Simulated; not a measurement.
# AuO2Ni, r2SCAN: a self-consistent calculation at fixed positions

Program: an electronic-structure code (development build), plane waves with its own PAW datasets. The cell is a known structure type with other elements put in, at an estimated volume. It was generated, and needn't be a real material.

## Input

Lengths are in Å, energies in eV and positions fractional. Keys for the starting density, mixing and convergence are left out.

```yaml
crystal:
  lattice:
    - [2.94213697, 0.0, 0.0]
    - [-1.47106898, 2.54796785, 0.0]
    - [-1.47106898, 0.84931964, 5.9989654]
  atoms:
    - { symbol: Au, position: [0.0, 0.0, 0.0] }
    - { symbol: O, position: [0.1112, 0.8888, 0.3336] }
    - { symbol: O, position: [0.8888, 0.1112, 0.6664] }
    - { symbol: Ni, position: [0.5, 0.5, 0.5] }
kpoints:
  mp_grid: { grid: [7, 7, 3], shift: [0.5, 0.5, 0.5] }
magnetization:
  spin_polarized: false
scf:
  occupations: { method: gaussian, width: 0.2081 }
  lower_state_search: "off"
hamiltonian:
  pseudopotentials: { kind: paw }
  xc: r2scan
basis:
  ecutwfc: 500
```

## Result

- Free energy: -20143.4619 eV per cell, -5035.8655 eV per atom (its zero depends on the PAW datasets)
- Energy extrapolated to zero smearing: -20143.4294 eV per cell
- Valence electrons: 49
- k-points at the start of the run: 44
- Spin: not polarised

Electrons near each atom are the smooth valence density's integral over a sphere (radii in Å: Au 1.40, O 0.95, Ni 1.38). The spheres may overlap, only waves up to 11 Å⁻¹ are summed, and the values aren't ionic charges.

| Atom | Electrons |
|---|---|
| Au 1 | 18.02 |
| O 2 | 5.70 |
| O 3 | 5.70 |
| Ni 4 | 18.24 |

Long-wave Fourier components of the smooth valence density, as its integral over the cell times exp(-iG·r), in electrons:

| h k l | d, Å | Re | Im |
|---|---|---|---|
| 0 0 1 | 5.999 | -5.46 | 0.00 |
| 0 0 2 | 2.999 | 20.9 | 0.00 |
| 0 1 0 | 2.523 | 3.36 | 0.00 |
| 1 0 0 | 2.523 | 3.36 | 0.00 |
| 1 -1 -1 | 2.523 | 3.36 | 0.00 |
| 0 1 1 | 2.452 | 22.8 | 0.00 |
| 1 0 -1 | 2.452 | 22.8 | 0.00 |
| 1 -1 0 | 2.452 | 22.8 | 0.00 |
| 0 1 -1 | 2.217 | 13.2 | 0.00 |
| 1 0 1 | 2.217 | 13.2 | 0.00 |
| 1 -1 -2 | 2.217 | 13.2 | 0.00 |
| 1 0 -2 | 2.080 | -9.16 | 0.00 |
| 0 1 2 | 2.080 | -9.16 | 0.00 |
| 1 -1 1 | 2.080 | -9.16 | 0.00 |

This state isn't known to be the ground state.
